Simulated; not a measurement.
# YSi2Rh2, PBE: a self-consistent calculation at fixed positions

Program: an electronic-structure code (development build), plane waves with its own PAW datasets. The cell is strained, with displaced atoms. It was generated, and needn't be a real material.

## Input

Lengths are in Å, energies in eV and positions fractional. Keys for the starting density, mixing and convergence are left out.

```yaml
crystal:
  lattice:
    - [-0.038661, 3.877636, 0.085967]
    - [4.056387, -0.038661, -0.017257]
    - [2.030098, 1.813709, -4.772269]
  atoms:
    - { symbol: "Y", position: [0.990965, 0.982197, 0.012893] }
    - { symbol: Si, position: [0.369602, 0.383017, 0.226804] }
    - { symbol: Si, position: [0.668136, 0.617094, 0.721996] }
    - { symbol: Rh, position: [0.752667, 0.299362, 0.483852] }
    - { symbol: Rh, position: [0.241089, 0.748065, 0.510844] }
kpoints:
  mp_grid: { grid: [5, 5, 4], shift: [0.5, 0.5, 0.0] }
magnetization:
  spin_polarized: false
scf:
  occupations: { method: fermi_dirac }
  lower_state_search: "off"
hamiltonian:
  pseudopotentials: { kind: paw }
  xc: pbe
basis:
  ecutwfc: 420
```

## Result

- Free energy: -17930.2808 eV per cell, -3586.0562 eV per atom (its zero depends on the PAW datasets)
- Energy extrapolated to zero smearing: -17930.2452 eV per cell
- Valence electrons: 53
- k-points at the start of the run: 51
- Spin: not polarised

Electrons near each atom are the smooth valence density's integral over a sphere (radii in Å: Y 1.40, Si 1.40, Rh 1.40). The spheres may overlap, only waves up to 11 Å⁻¹ are summed, and the values aren't ionic charges.

| Atom | Electrons |
|---|---|
| Y 1 | 8.99 |
| Si 2 | 4.07 |
| Si 3 | 4.67 |
| Rh 4 | 16.90 |
| Rh 5 | 16.88 |

Long-wave Fourier components of the smooth valence density, as its integral over the cell times exp(-iG·r), in electrons:

| h k l | d, Å | Re | Im |
|---|---|---|---|
| 0 0 1 | 4.803 | -20.2 | -1.11 |
| 0 1 1 | 3.747 | 6.16 | -0.43 |
| 0 1 0 | 3.726 | -0.14 | 1.35 |
| 1 0 0 | 3.649 | 5.34 | 0.63 |
| 1 0 1 | 3.539 | 4.83 | -0.22 |
| 1 -1 0 | 2.829 | -13.3 | -3.96 |
| 1 1 1 | 2.775 | -13.3 | 2.76 |
| 1 0 -1 | 2.523 | 2.86 | 0.29 |
| 0 1 2 | 2.523 | 5.21 | 0.07 |
| 0 1 -1 | 2.503 | 9.19 | -0.05 |
| 1 -1 -1 | 2.479 | 21.4 | 2.91 |
| 1 1 0 | 2.430 | 20.6 | -1.55 |
| 1 0 2 | 2.416 | 2.16 | -0.42 |
| 0 0 2 | 2.401 | 19.7 | -0.41 |

This state isn't known to be the ground state.
